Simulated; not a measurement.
# Eu3Be, PBE: a self-consistent calculation at fixed positions

Program: an electronic-structure code (development build), plane waves with its own PAW datasets. The cell is a known structure type with other elements put in, then strained and with its atoms displaced. It was generated, and needn't be a real material.

## Input

Lengths are in Å, energies in eV and positions fractional. Keys for the starting density, mixing and convergence are left out.

```yaml
crystal:
  lattice:
    - [4.740424, 0.020715, 0.000514]
    - [0.020715, 4.711235, -0.023089]
    - [0.000514, -0.023089, 4.736871]
  atoms:
    - { symbol: Eu, position: [0.020338, 0.504689, 0.489249] }
    - { symbol: Eu, position: [0.509303, 0.990705, 0.466227] }
    - { symbol: Eu, position: [0.503478, 0.51778, 0.001136] }
    - { symbol: Be, position: [0.989643, 0.998085, 0.041268] }
kpoints:
  mp_grid: { grid: [4, 4, 4], shift: [0.0, 0.5, 0.5] }
magnetization:
  spin_polarized: false
scf:
  occupations: { method: fermi_dirac }
  lower_state_search: "off"
hamiltonian:
  pseudopotentials: { kind: paw }
  xc: pbe
basis:
  ecutwfc: 420
```

## Result

- Free energy: -26371.5696 eV per cell, -6592.8924 eV per atom (its zero depends on the PAW datasets)
- Energy extrapolated to zero smearing: -26370.4751 eV per cell
- Valence electrons: 53
- k-points at the start of the run: 32
- Spin: not polarised

Electrons near each atom are the smooth valence density's integral over a sphere (radii in Å: Eu 1.40, Be 1.31). The spheres may overlap, only waves up to 11 Å⁻¹ are summed, and the values aren't ionic charges.

| Atom | Electrons |
|---|---|
| Eu 1 | 14.86 |
| Eu 2 | 14.87 |
| Eu 3 | 14.86 |
| Be 4 | 1.44 |

Long-wave Fourier components of the smooth valence density, as its integral over the cell times exp(-iG·r), in electrons:

| h k l | d, Å | Re | Im |
|---|---|---|---|
| 1 0 0 | 4.740 | -11.9 | -0.53 |
| 0 0 1 | 4.737 | -11.5 | -4.13 |
| 0 1 0 | 4.711 | -11.7 | 2.64 |
| 0 1 -1 | 3.357 | -9.67 | 1.89 |
| 1 1 0 | 3.356 | -9.74 | 0.30 |
| 1 0 1 | 3.351 | -9.87 | 2.41 |
| 1 0 -1 | 3.350 | -9.98 | -0.37 |
| 1 -1 0 | 3.327 | -9.62 | 3.24 |
| 0 1 1 | 3.324 | -9.26 | -1.34 |
| 1 1 -1 | 2.747 | 26.3 | -4.78 |
| 1 -1 1 | 2.732 | 26.5 | 1.19 |
| 1 1 1 | 2.730 | 26.3 | -0.24 |
| 1 -1 -1 | 2.713 | 25.8 | -3.29 |
| 2 0 0 | 2.370 | 22.4 | -3.07 |

This state isn't known to be the ground state.
